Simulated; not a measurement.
# CdTiO3, a composed functional: a self-consistent calculation at fixed positions

Program: an electronic-structure code (development build), plane waves with its own PAW datasets. The cell is a known structure type with other elements put in, at an estimated volume. It was generated, and needn't be a real material.

## Input

Lengths are in Å, energies in eV and positions fractional. Keys for the starting density, mixing and convergence are left out.

```yaml
crystal:
  lattice:
    - [3.811702, 0.0, 0.0]
    - [0.0, 3.811702, 0.0]
    - [0.0, 0.0, 3.811702]
  atoms:
    - { symbol: Cd, position: [0.0, 0.0, 0.0] }
    - { symbol: Ti, position: [0.5, 0.5, 0.5], spin: 1.0 }
    - { symbol: O, position: [0.0, 0.5, 0.5] }
    - { symbol: O, position: [0.5, 0.0, 0.5] }
    - { symbol: O, position: [0.5, 0.5, 0.0] }
kpoints:
  mp_grid: { grid: [3, 3, 3], shift: [0, 0, 0] }
magnetization:
  spin_polarized: true
scf:
  occupations: { method: fermi_dirac }
hamiltonian:
  pseudopotentials: { kind: paw }
  xc: { preset: r2scan0, exx: 0.163 }
basis:
  ecutwfc: 500
```

## Result

The hybrid ran on the mesh above. Its free energy and density were then corrected to a 5×5×5 mesh, by adding the change that an r2SCAN run showed between the two meshes.

- Free energy: -12480.3741 eV per cell, -2496.0748 eV per atom (its zero depends on the PAW datasets)
- Valence electrons: 50
- k-points at the start of the run: 4
- Spin: collinear, with every site's spin moment under 0.01 μB

Electrons near each atom are the smooth valence density's integral over a sphere (radii in Å: Cd 1.40, Ti 1.40, O 0.95). The spheres may overlap, only waves up to 11 Å⁻¹ are summed, and the values aren't ionic charges.

| Atom | Electrons |
|---|---|
| Cd 1 | 18.30 |
| Ti 2 | 12.42 |
| O 3 | 5.80 |
| O 4 | 5.80 |
| O 5 | 5.80 |

Long-wave Fourier components of the smooth valence density, as the integral over the cell of the density times exp(-iG·r), in electrons:

| h k l | d, Å | Re | Im |
|---|---|---|---|
| 0 0 1 | 3.812 | 1.79 | 0.00 |
| 0 1 0 | 3.812 | 1.79 | 0.00 |
| 1 0 0 | 3.812 | 1.79 | 0.00 |
| 0 1 1 | 2.695 | 14.7 | 0.00 |
| 0 1 -1 | 2.695 | 14.7 | 0.00 |
| 1 0 1 | 2.695 | 14.7 | 0.00 |
| 1 0 -1 | 2.695 | 14.7 | 0.00 |
| 1 1 0 | 2.695 | 14.7 | 0.00 |
| 1 -1 0 | 2.695 | 14.7 | 0.00 |
| 1 1 1 | 2.201 | 15.5 | 0.00 |
| 1 1 -1 | 2.201 | 15.5 | 0.00 |
| 1 -1 1 | 2.201 | 15.5 | 0.00 |
| 1 -1 -1 | 2.201 | 15.5 | 0.00 |
| 0 0 2 | 1.906 | 21.8 | 0.00 |

This state isn't known to be the ground state. A hybrid can settle in a wrong state on a partly filled d or f shell, so these values are doubtful.
